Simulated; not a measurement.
# Sc2W6, a composed functional: a self-consistent calculation at fixed positions

Program: an electronic-structure code (development build), plane waves with its own PAW datasets. The cell is a known structure type with other elements put in, at an estimated volume. It was generated, and needn't be a real material.

## Input

Lengths are in Å, energies in eV and positions fractional. Keys for the starting density, mixing and convergence are left out.

```yaml
crystal:
  lattice:
    - [2.884152, 4.995497, 0.0]
    - [-2.884152, 4.995497, 0.0]
    - [0.0, 0.0, 4.422367]
  atoms:
    - { symbol: Sc, position: [0.3333, 0.3334, 0.25] }
    - { symbol: Sc, position: [0.6666, 0.6667, 0.75] }
    - { symbol: W, position: [0.833, 0.833, 0.25] }
    - { symbol: W, position: [0.167, 0.666, 0.75] }
    - { symbol: W, position: [0.334, 0.833, 0.25] }
    - { symbol: W, position: [0.167, 0.167, 0.75] }
    - { symbol: W, position: [0.833, 0.334, 0.25] }
    - { symbol: W, position: [0.666, 0.167, 0.75] }
kpoints:
  mp_grid: { grid: [4, 4, 4], shift: [0.0, 0.0, 0.5] }
magnetization:
  spin_polarized: false
scf:
  occupations: { method: fermi_dirac, width: 0.0429 }
  lower_state_search: "off"
hamiltonian:
  pseudopotentials: { kind: paw }
  xc: { exchange: pbe, correlation: pbe }
basis:
  ecutwfc: 420
```

## Result

- Free energy: -66574.6451 eV per cell, -8321.8306 eV per atom (its zero depends on the PAW datasets)
- Energy extrapolated to zero smearing: -66574.6139 eV per cell
- Valence electrons: 106
- k-points at the start of the run: 14
- Spin: not polarised

Electrons near each atom are the smooth valence density's integral over a sphere (radii in Å: Sc 1.40, W 1.40). The spheres may overlap, only waves up to 11 Å⁻¹ are summed, and the values aren't ionic charges.

| Atom | Electrons |
|---|---|
| Sc 1 | 10.24 |
| Sc 2 | 10.24 |
| W 3 | 12.69 |
| W 4 | 12.69 |
| W 5 | 12.69 |
| W 6 | 12.69 |
| W 7 | 12.69 |
| W 8 | 12.69 |

Long-wave Fourier components of the smooth valence density, as its integral over the cell times exp(-iG·r), in electrons:

| h k l | d, Å | Re | Im |
|---|---|---|---|
| 0 1 0 | 4.995 | 1.99 | 0.00 |
| 1 0 0 | 4.995 | 1.99 | 0.00 |
| 1 1 0 | 4.995 | 1.99 | 0.00 |
| 0 1 1 | 3.311 | 2.18 | 0.00 |
| 0 1 -1 | 3.311 | -2.18 | 0.00 |
| 1 0 1 | 3.311 | 2.18 | 0.00 |
| 1 0 -1 | 3.311 | -2.18 | 0.00 |
| 1 1 1 | 3.311 | -2.18 | 0.00 |
| 1 1 -1 | 3.311 | 2.18 | 0.00 |
| 1 -1 0 | 2.884 | -1.69 | 0.01 |
| 1 2 0 | 2.884 | -1.69 | 0.00 |
| 2 1 0 | 2.884 | -1.69 | 0.00 |
| 0 2 0 | 2.498 | -22.8 | 0.00 |
| 2 0 0 | 2.498 | -22.8 | 0.00 |

This state isn't known to be the ground state.
